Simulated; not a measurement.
# Gd4In2Cl4, r2SCAN: a self-consistent calculation at fixed positions

Program: an electronic-structure code (development build), plane waves with its own PAW datasets. The cell is disordered. It was generated, and needn't be a real material.

## Input

Lengths are in Å, energies in eV and positions fractional. Keys for the starting density, mixing and convergence are left out.

```yaml
crystal:
  lattice:
    - [6.0325, -0.654568, -0.055994]
    - [0.086507, 6.598002, 0.029002]
    - [-0.402298, 1.486979, 6.68831]
  atoms:
    - { symbol: Gd, position: [0.484382, 0.769597, 0.369845] }
    - { symbol: Gd, position: [0.754156, 0.853313, 0.846246] }
    - { symbol: Gd, position: [0.001936, 0.048956, 0.262582] }
    - { symbol: Gd, position: [0.28055, 0.137766, 0.816004] }
    - { symbol: In, position: [0.286781, 0.533423, 0.018359] }
    - { symbol: In, position: [0.936937, 0.521552, 0.279491] }
    - { symbol: Cl, position: [0.674432, 0.39733, 0.991139] }
    - { symbol: Cl, position: [0.377083, 0.318465, 0.395369] }
    - { symbol: Cl, position: [0.736687, 0.269722, 0.576423] }
    - { symbol: Cl, position: [0.958475, 0.501918, 0.74729] }
kpoints:
  mp_grid: { grid: [3, 3, 3], shift: [0.5, 0.5, 0.0] }
magnetization:
  spin_polarized: false
scf:
  occupations: { method: fermi_dirac }
  lower_state_search: standard
hamiltonian:
  pseudopotentials: { kind: paw }
  xc: r2scan
basis:
  ecutwfc: 500
```

## Result

- Free energy: -52915.1428 eV per cell, -5291.5143 eV per atom (its zero depends on the PAW datasets)
- Energy extrapolated to zero smearing: -52914.9541 eV per cell
- Valence electrons: 126
- k-points at the start of the run: 14
- Spin: not polarised

Electrons near each atom are the smooth valence density's integral over a sphere (radii in Å: Gd 1.40, In 1.40, Cl 1.28). The spheres may overlap, only waves up to 11 Å⁻¹ are summed, and the values aren't ionic charges.

| Atom | Electrons |
|---|---|
| Gd 1 | 15.82 |
| Gd 2 | 15.85 |
| Gd 3 | 15.86 |
| Gd 4 | 15.81 |
| In 5 | 11.53 |
| In 6 | 11.50 |
| Cl 7 | 6.34 |
| Cl 8 | 6.36 |
| Cl 9 | 6.37 |
| Cl 10 | 6.37 |

Long-wave Fourier components of the smooth valence density, as its integral over the cell times exp(-iG·r), in electrons:

| h k l | d, Å | Re | Im |
|---|---|---|---|
| 0 0 1 | 6.678 | 8.46 | -6.88 |
| 0 1 0 | 6.418 | -0.09 | 0.31 |
| 1 0 0 | 6.025 | 3.67 | 0.54 |
| 0 1 1 | 5.217 | 4.26 | 7.63 |
| 1 0 -1 | 4.642 | 8.04 | 3.39 |
| 1 -1 0 | 4.572 | 15.4 | 10.2 |
| 1 0 1 | 4.322 | 0.71 | -11.8 |
| 1 1 0 | 4.233 | -11.9 | -8.30 |
| 0 1 -1 | 4.201 | -10.6 | -6.85 |
| 1 -1 -1 | 4.198 | -1.55 | -4.80 |
| 1 1 1 | 3.731 | -14.8 | -8.41 |
| 1 -1 1 | 3.455 | 22.9 | 3.07 |
| 1 1 -1 | 3.438 | 6.97 | 34.3 |
| 0 0 2 | 3.339 | -20.2 | 34.1 |

This state isn't known to be the ground state.
